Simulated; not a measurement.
# LaCs2F6Ga, PBE: a self-consistent calculation at fixed positions

Program: an electronic-structure code (development build), plane waves with its own PAW datasets. The cell is a known structure type with other elements put in, at an estimated volume. It was generated, and needn't be a real material.

## Input

Lengths are in Å, energies in eV and positions fractional. Keys for the starting density, mixing and convergence are left out.

```yaml
crystal:
  lattice:
    - [3.204266, 5.549949, 0.0]
    - [-3.204266, 5.549949, 0.0]
    - [0.0, 0.0, 5.215842]
  atoms:
    - { symbol: La, position: [0.0, 0.0, 0.5] }
    - { symbol: Cs, position: [0.3333, 0.3333, 0.2699] }
    - { symbol: Cs, position: [0.6666, 0.6667, 0.7301] }
    - { symbol: F, position: [0.1388, 0.1392, 0.7618] }
    - { symbol: F, position: [0.722, 0.1388, 0.7618] }
    - { symbol: F, position: [0.1392, 0.722, 0.7618] }
    - { symbol: F, position: [0.278, 0.8608, 0.2382] }
    - { symbol: F, position: [0.8608, 0.8612, 0.2382] }
    - { symbol: F, position: [0.8612, 0.278, 0.2382] }
    - { symbol: Ga, position: [0.0, 0.0, 0.0] }
kpoints:
  mp_grid: { grid: [3, 3, 4], shift: [0.0, 0.0, 0.5] }
magnetization:
  spin_polarized: false
scf:
  occupations: { method: gaussian, width: 0.1139 }
  lower_state_search: "off"
hamiltonian:
  pseudopotentials: { kind: paw }
  xc: pbe
basis:
  ecutwfc: 420
```

## Result

- Free energy: -26227.6228 eV per cell, -2622.7623 eV per atom (its zero depends on the PAW datasets)
- Energy extrapolated to zero smearing: -26227.6228 eV per cell
- Valence electrons: 84
- k-points at the start of the run: 12
- Spin: not polarised

Electrons near each atom are the smooth valence density's integral over a sphere (radii in Å: La 1.40, Cs 1.40, F 0.96, Ga 1.40). The spheres may overlap, only waves up to 11 Å⁻¹ are summed, and the values aren't ionic charges.

| Atom | Electrons |
|---|---|
| La 1 | 9.34 |
| Cs 2 | 6.70 |
| Cs 3 | 6.70 |
| F 4 | 6.81 |
| F 5 | 6.81 |
| F 6 | 6.81 |
| F 7 | 6.81 |
| F 8 | 6.81 |
| F 9 | 6.81 |
| Ga 10 | 13.20 |

Long-wave Fourier components of the smooth valence density, as its integral over the cell times exp(-iG·r), in electrons:

| h k l | d, Å | Re | Im |
|---|---|---|---|
| 0 1 0 | 5.550 | 27.7 | 0.00 |
| 1 1 0 | 5.550 | 27.7 | 0.00 |
| 1 0 0 | 5.550 | 27.7 | 0.00 |
| 0 0 1 | 5.216 | 5.08 | 0.00 |
| 0 1 1 | 3.801 | 5.06 | 0.00 |
| 0 1 -1 | 3.801 | 6.76 | 0.00 |
| 1 1 1 | 3.801 | 6.75 | 0.00 |
| 1 1 -1 | 3.801 | 5.06 | 0.00 |
| 1 0 1 | 3.801 | 5.06 | 0.00 |
| 1 0 -1 | 3.801 | 6.75 | 0.00 |
| 1 2 0 | 3.204 | 12.5 | 0.06 |
| 1 -1 0 | 3.204 | 12.5 | 0.06 |
| 2 1 0 | 3.204 | 12.5 | -0.05 |
| 0 2 0 | 2.775 | -3.68 | 0.00 |

This state isn't known to be the ground state.
